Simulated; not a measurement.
# CrO2H, r2SCANh: a self-consistent calculation at fixed positions

Program: an electronic-structure code (development build), plane waves with its own PAW datasets. The cell is strained, with displaced atoms. It was generated, and needn't be a real material.

## Input

Lengths are in Å, energies in eV and positions fractional. Keys for the starting density, mixing and convergence are left out.

```yaml
crystal:
  lattice:
    - [2.986707, 0.081982, -0.007233]
    - [-1.422355, 2.564684, 0.043111]
    - [-0.05822, -1.668466, 4.538944]
  atoms:
    - { symbol: Cr, position: [0.981887, 0.996868, 0.987448], spin: 3.0 }
    - { symbol: O, position: [0.614852, 0.202946, 0.794808] }
    - { symbol: O, position: [0.414416, 0.783236, 0.234675] }
    - { symbol: H, position: [0.523474, 0.987439, 0.47179] }
kpoints:
  mp_grid: { grid: [3, 3, 2], shift: [0, 0, 0] }
magnetization:
  spin_polarized: true
scf:
  occupations: { method: fermi_dirac }
hamiltonian:
  pseudopotentials: { kind: paw }
  xc: r2scanh
basis:
  ecutwfc: 500
```

## Result

The hybrid ran on the mesh above. Its free energy and density were then corrected to a 7×7×4 mesh, by adding the change that an r2SCAN run showed between the two meshes.

- Free energy: -4537.1460 eV per cell, -1134.2865 eV per atom (its zero depends on the PAW datasets)
- Valence electrons: 27
- k-points at the start of the run: 10
- Spin: collinear
- Total spin moment of the cell: about 3.0 μB

Electrons near each atom are the smooth valence density's integral over a sphere (radii in Å: Cr 1.40, O 0.95, H 0.66). The spheres may overlap, only waves up to 11 Å⁻¹ are summed, and the values aren't ionic charges. The spin moments are the program's own, from other spheres that don't overlap.

| Atom | Electrons | Spin moment, μB |
|---|---|---|
| Cr 1 | 14.08 | 2.32 |
| O 2 | 5.85 | 0.02 |
| O 3 | 5.87 | 0.01 |
| H 4 | 0.81 | 0.01 |

Long-wave Fourier components of the smooth valence density, as the integral over the cell of the density times exp(-iG·r), in electrons:

| h k l | d, Å | Re | Im |
|---|---|---|---|
| 0 0 1 | 4.564 | 12.6 | 0.57 |
| 1 0 0 | 2.608 | 1.36 | 1.65 |
| 0 1 -1 | 2.542 | 0.67 | -1.45 |
| 1 -1 0 | 2.496 | 1.69 | 1.66 |
| 1 0 -1 | 2.464 | 11.8 | 0.18 |
| 0 1 0 | 2.457 | 10.4 | 0.26 |
| 1 -1 1 | 2.357 | 11.5 | 0.48 |
| 0 0 2 | 2.282 | 1.21 | 2.56 |
| 1 0 1 | 2.107 | 2.50 | 2.27 |
| 1 -1 -1 | 2.054 | 2.27 | 0.19 |
| 0 1 -2 | 2.042 | 3.42 | -1.88 |
| 0 1 1 | 1.915 | 11.8 | 0.25 |
| 1 0 -2 | 1.895 | 11.5 | 0.38 |
| 1 -1 2 | 1.840 | 10.4 | -0.18 |

This state isn't known to be the ground state. The atoms' spin moments are those before the correction to the finer mesh. A hybrid can settle in a wrong state on a partly filled d or f shell, so these values are doubtful.
